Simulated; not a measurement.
# BiRbF6, PBE with spin-orbit coupling: a self-consistent calculation at fixed positions

Program: an electronic-structure code (development build), plane waves with its own PAW datasets. The cell matches entry 1527498 of the Crystallography Open Database, at 0.992 times its volume per atom.

## Input

Lengths are in Å, energies in eV and positions fractional. Keys for the starting density, mixing and convergence are left out.

```yaml
crystal:
  lattice:
    - [3.8452, 2.220025, 2.622305]
    - [-3.8452, 2.220025, 2.622305]
    - [0.0, -4.44006, 2.622305]
  atoms:
    - { symbol: Bi, position: [0.0, 0.0, 0.0] }
    - { symbol: Rb, position: [0.5, 0.5, 0.5] }
    - { symbol: F, position: [0.716, 0.789, 0.103] }
    - { symbol: F, position: [0.103, 0.716, 0.789] }
    - { symbol: F, position: [0.789, 0.103, 0.716] }
    - { symbol: F, position: [0.284, 0.211, 0.897] }
    - { symbol: F, position: [0.897, 0.284, 0.211] }
    - { symbol: F, position: [0.211, 0.897, 0.284] }
kpoints:
  mp_grid: { grid: [4, 4, 4], shift: [0.5, 0.5, 0.5] }
magnetization:
  noncollinear: true
  spin_orbit: true
scf:
  occupations: { method: fermi_dirac }
hamiltonian:
  pseudopotentials: { kind: paw_fr }
  xc: pbe
basis:
  ecutwfc: 420
```

## Result

- Free energy: -20555.3043 eV per cell, -2569.4130 eV per atom (its zero depends on the PAW datasets)
- Energy extrapolated to zero smearing: -20555.3043 eV per cell
- Valence electrons: 66
- k-points at the start of the run: 12
- Spin: spinor wavefunctions, with every site's spin moment under 0.01 μB

Electrons near each atom are the smooth valence density's integral over a sphere (radii in Å: Bi 1.40, Rb 1.40, F 0.96). The spheres may overlap, only waves up to 11 Å⁻¹ are summed, and the values aren't ionic charges.

| Atom | Electrons |
|---|---|
| Bi 1 | 14.34 |
| Rb 2 | 7.44 |
| F 3 | 6.77 |
| F 4 | 6.77 |
| F 5 | 6.77 |
| F 6 | 6.77 |
| F 7 | 6.77 |
| F 8 | 6.77 |

Long-wave Fourier components of the smooth valence density, as its integral over the cell times exp(-iG·r), in electrons:

| h k l | d, Å | Re | Im |
|---|---|---|---|
| 0 1 0 | 5.083 | 15.5 | 0.00 |
| 1 0 0 | 5.083 | 15.5 | 0.00 |
| 0 0 1 | 5.083 | 15.5 | 0.00 |
| 1 -1 0 | 3.845 | 11.8 | 0.00 |
| 0 1 -1 | 3.845 | 11.8 | 0.00 |
| 1 0 -1 | 3.845 | 11.8 | 0.00 |
| 1 1 0 | 3.387 | 15.8 | 0.00 |
| 0 1 1 | 3.387 | 15.8 | 0.00 |
| 1 0 1 | 3.387 | 15.8 | 0.00 |
| 1 -1 1 | 3.067 | 10.4 | 0.00 |
| 1 1 -1 | 3.067 | 10.4 | 0.00 |
| 1 -1 -1 | 3.067 | 10.4 | 0.00 |
| 1 1 1 | 2.622 | -20.3 | 0.00 |
| 0 2 0 | 2.542 | -5.29 | 0.00 |

This state isn't known to be the ground state.
